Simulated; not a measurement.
# MgPbF6O7Be4Te, PBE: a self-consistent calculation at fixed positions

Program: an electronic-structure code (development build), plane waves with its own PAW datasets. The cell is a stack of two films. It was generated, and needn't be a real material.

## Input

Lengths are in Å, energies in eV and positions fractional. Keys for the starting density, mixing and convergence are left out.

```yaml
crystal:
  lattice:
    - [5.170509, 0.012052, 0.009807]
    - [2.574816, -4.470299, 0.024264]
    - [0.017152, -0.039098, 9.05435]
  atoms:
    - { symbol: Mg, position: [0.790939, 0.662954, 0.446055] }
    - { symbol: Pb, position: [0.417769, 0.29809, 0.179077] }
    - { symbol: F, position: [0.479032, 0.963282, 0.327187] }
    - { symbol: F, position: [0.112549, 0.644188, 0.342633] }
    - { symbol: F, position: [0.768263, 0.347036, 0.328241] }
    - { symbol: F, position: [0.374775, 0.698541, 0.056019] }
    - { symbol: F, position: [0.811107, 0.000116, 0.066785] }
    - { symbol: F, position: [0.104104, 0.291996, 0.073886] }
    - { symbol: O, position: [0.17588, 0.921988, 0.787971] }
    - { symbol: O, position: [0.660399, 0.511183, 0.76932] }
    - { symbol: O, position: [0.206329, 0.475535, 0.77614] }
    - { symbol: O, position: [0.983338, 0.856018, 0.568718] }
    - { symbol: O, position: [0.469598, 0.851838, 0.558564] }
    - { symbol: O, position: [0.62518, 0.946441, 0.77482] }
    - { symbol: O, position: [0.99731, 0.322536, 0.522307] }
    - { symbol: Be, position: [0.998327, 0.842633, 0.733508] }
    - { symbol: Be, position: [0.169377, 0.968047, 0.93548] }
    - { symbol: Be, position: [0.486568, 0.822369, 0.711967] }
    - { symbol: Be, position: [0.0559, 0.344122, 0.719756] }
    - { symbol: Te, position: [0.510109, 0.297258, 0.891786] }
kpoints:
  mp_grid: { grid: [4, 4, 2], shift: [0.0, 0.5, 0.0] }
magnetization:
  spin_polarized: false
scf:
  occupations: { method: fermi_dirac }
  lower_state_search: "off"
hamiltonian:
  pseudopotentials: { kind: paw }
  xc: pbe
basis:
  ecutwfc: 420
```

## Result

- Free energy: -29991.8163 eV per cell, -1499.5908 eV per atom (its zero depends on the PAW datasets)
- Energy extrapolated to zero smearing: -29991.7028 eV per cell
- Valence electrons: 132
- k-points at the start of the run: 16
- Spin: not polarised

Electrons near each atom are the smooth valence density's integral over a sphere (radii in Å: Mg 1.40, Pb 1.40, F 0.96, O 0.95, Be 1.31, Te 1.40). The spheres may overlap, only waves up to 11 Å⁻¹ are summed, and the values aren't ionic charges.

| Atom | Electrons |
|---|---|
| Mg 1 | 11.45 |
| Pb 2 | 12.39 |
| F 3 | 6.72 |
| F 4 | 6.68 |
| F 5 | 6.62 |
| F 6 | 6.75 |
| F 7 | 6.75 |
| F 8 | 6.78 |
| O 9 | 6.18 |
| O 10 | 5.84 |
| O 11 | 6.15 |
| O 12 | 5.53 |
| O 13 | 5.68 |
| O 14 | 5.99 |
| O 15 | 5.50 |
| Be 16 | 6.45 |
| Be 17 | 4.24 |
| Be 18 | 8.08 |
| Be 19 | 4.14 |
| Te 20 | 15.21 |

Long-wave Fourier components of the smooth valence density, as its integral over the cell times exp(-iG·r), in electrons:

| h k l | d, Å | Re | Im |
|---|---|---|---|
| 0 0 1 | 9.054 | 4.29 | 2.46 |
| 0 0 2 | 4.527 | -3.95 | 9.14 |
| 1 0 0 | 4.487 | -12.4 | -0.53 |
| 0 1 0 | 4.476 | -4.77 | -4.01 |
| 1 1 0 | 4.468 | -5.48 | 10.5 |
| 0 1 1 | 4.026 | -5.07 | -18.0 |
| 1 0 -1 | 4.022 | -17.3 | -10.3 |
| 1 1 1 | 4.019 | 17.4 | 24.1 |
| 1 0 1 | 4.018 | -16.1 | -14.1 |
| 0 1 -1 | 3.999 | 6.86 | -25.2 |
| 1 1 -1 | 3.995 | 13.1 | 11.2 |
| 0 1 2 | 3.197 | 2.29 | -3.14 |
| 1 1 2 | 3.192 | -4.77 | -8.64 |
| 1 0 -2 | 3.188 | 20.4 | 13.3 |

This state isn't known to be the ground state.
